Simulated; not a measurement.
# ClBr4, r2SCAN: a self-consistent calculation at fixed positions

Program: an electronic-structure code (development build), plane waves with its own PAW datasets. The system is an isolated atom, molecule or cluster in a periodic box.

## Input

Lengths are in Å, energies in eV and positions fractional. Keys for the starting density, mixing and convergence are left out.

```yaml
crystal:
  lattice:
    - [9.72323, 0.0, 0.0]
    - [0.0, 9.72323, 0.0]
    - [0.0, 0.0, 9.72323]
  atoms:
    - { symbol: Cl, position: [0.5, 0.5, 0.5] }
    - { symbol: Br, position: [0.636125237, 0.636125237, 0.636125237] }
    - { symbol: Br, position: [0.636125237, 0.363874763, 0.363874763] }
    - { symbol: Br, position: [0.363874763, 0.636125237, 0.363874763] }
    - { symbol: Br, position: [0.363874763, 0.363874763, 0.636125237] }
kpoints:
  mp_grid: { grid: [1, 1, 1], shift: [0.0, 0.0, 0.0] }
magnetization:
  spin_polarized: false
scf:
  occupations: { method: fermi_dirac }
  lower_state_search: "off"
hamiltonian:
  pseudopotentials: { kind: paw }
  xc: r2scan
basis:
  ecutwfc: 500
```

## Result

- Free energy: -12250.5000 eV per cell, -2450.1000 eV per atom (its zero depends on the PAW datasets)
- Energy extrapolated to zero smearing: -12250.3648 eV per cell
- Valence electrons: 35
- k-points at the start of the run: 1
- Spin: not polarised

Electrons near each atom are the smooth valence density's integral over a sphere (radii in Å: Cl 1.28, Br 1.40). The spheres may overlap, only waves up to 11 Å⁻¹ are summed, and the values aren't ionic charges.

| Atom | Electrons |
|---|---|
| Cl 1 | 6.25 |
| Br 2 | 5.99 |
| Br 3 | 5.99 |
| Br 4 | 5.99 |
| Br 5 | 5.99 |

Long-wave Fourier components of the smooth valence density, as its integral over the cell times exp(-iG·r), in electrons:

| h k l | d, Å | Re | Im |
|---|---|---|---|
| 0 0 1 | 9.723 | -23.3 | 0.00 |
| 0 1 0 | 9.723 | -23.3 | 0.00 |
| 1 0 0 | 9.723 | -23.3 | 0.00 |
| 0 1 1 | 6.875 | 16.0 | 0.00 |
| 0 1 -1 | 6.875 | 16.0 | 0.00 |
| 1 0 1 | 6.875 | 16.0 | 0.00 |
| 1 0 -1 | 6.875 | 16.0 | 0.00 |
| 1 1 0 | 6.875 | 16.0 | 0.00 |
| 1 -1 0 | 6.875 | 16.0 | 0.00 |
| 1 1 1 | 5.614 | -11.5 | -9.16 |
| 1 1 -1 | 5.614 | -11.5 | 9.16 |
| 1 -1 1 | 5.614 | -11.5 | 9.16 |
| 1 -1 -1 | 5.614 | -11.5 | -9.16 |
| 0 0 2 | 4.862 | 2.41 | 0.00 |

This state isn't known to be the ground state.
